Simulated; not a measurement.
# YS2Na, a composed functional: a self-consistent calculation at fixed positions

Program: an electronic-structure code (development build), plane waves with its own PAW datasets. The cell is a known structure type with other elements put in, then strained and with its atoms displaced. It was generated, and needn't be a real material.

## Input

Lengths are in Å, energies in eV and positions fractional. Keys for the starting density, mixing and convergence are left out.

```yaml
crystal:
  lattice:
    - [1.974842, 3.488527, 0.044449]
    - [-2.086176, 3.552805, -0.049875]
    - [0.196497, -2.352401, 6.516177]
  atoms:
    - { symbol: "Y", position: [0.97038, 0.987722, 0.034102] }
    - { symbol: S, position: [0.206654, 0.26558, 0.756095] }
    - { symbol: S, position: [0.82294, 0.754326, 0.234908] }
    - { symbol: Na, position: [0.447767, 0.593317, 0.467967] }
kpoints:
  mp_grid: { grid: [5, 5, 3], shift: [0.0, 0.0, 0.0] }
magnetization:
  spin_polarized: false
scf:
  occupations: { method: fermi_dirac }
  lower_state_search: "off"
hamiltonian:
  pseudopotentials: { kind: paw }
  xc: { exchange: r2scan, correlation: pbe }
basis:
  ecutwfc: 500
```

## Result

- Free energy: -7166.7481 eV per cell, -1791.6870 eV per atom (its zero depends on the PAW datasets)
- Energy extrapolated to zero smearing: -7166.7481 eV per cell
- Valence electrons: 32
- k-points at the start of the run: 38
- Spin: not polarised

Electrons near each atom are the smooth valence density's integral over a sphere (radii in Å: Y 1.40, S 1.32, Na 1.40). The spheres may overlap, only waves up to 11 Å⁻¹ are summed, and the values aren't ionic charges.

| Atom | Electrons |
|---|---|
| Y 1 | 8.92 |
| S 2 | 5.32 |
| S 3 | 5.63 |
| Na 4 | 8.34 |

Long-wave Fourier components of the smooth valence density, as its integral over the cell times exp(-iG·r), in electrons:

| h k l | d, Å | Re | Im |
|---|---|---|---|
| 0 0 1 | 6.509 | 1.38 | -3.36 |
| 0 1 0 | 3.480 | -0.07 | 4.42 |
| 1 1 -1 | 3.464 | -3.60 | 6.35 |
| 1 0 0 | 3.438 | 1.68 | -1.33 |
| 0 1 -1 | 3.394 | 4.00 | -2.63 |
| 1 1 0 | 3.310 | 6.33 | 0.76 |
| 0 0 2 | 3.255 | 5.40 | -0.03 |
| 1 0 -1 | 3.226 | 6.52 | 3.81 |
| 1 0 1 | 2.882 | 15.5 | 2.78 |
| 1 1 -2 | 2.855 | 13.1 | -1.89 |
| 0 1 1 | 2.822 | 15.6 | -3.30 |
| 0 1 -2 | 2.689 | 0.00 | 7.57 |
| 1 1 1 | 2.614 | -0.80 | 0.53 |
| 1 0 -2 | 2.542 | -4.56 | 3.16 |

This state isn't known to be the ground state.
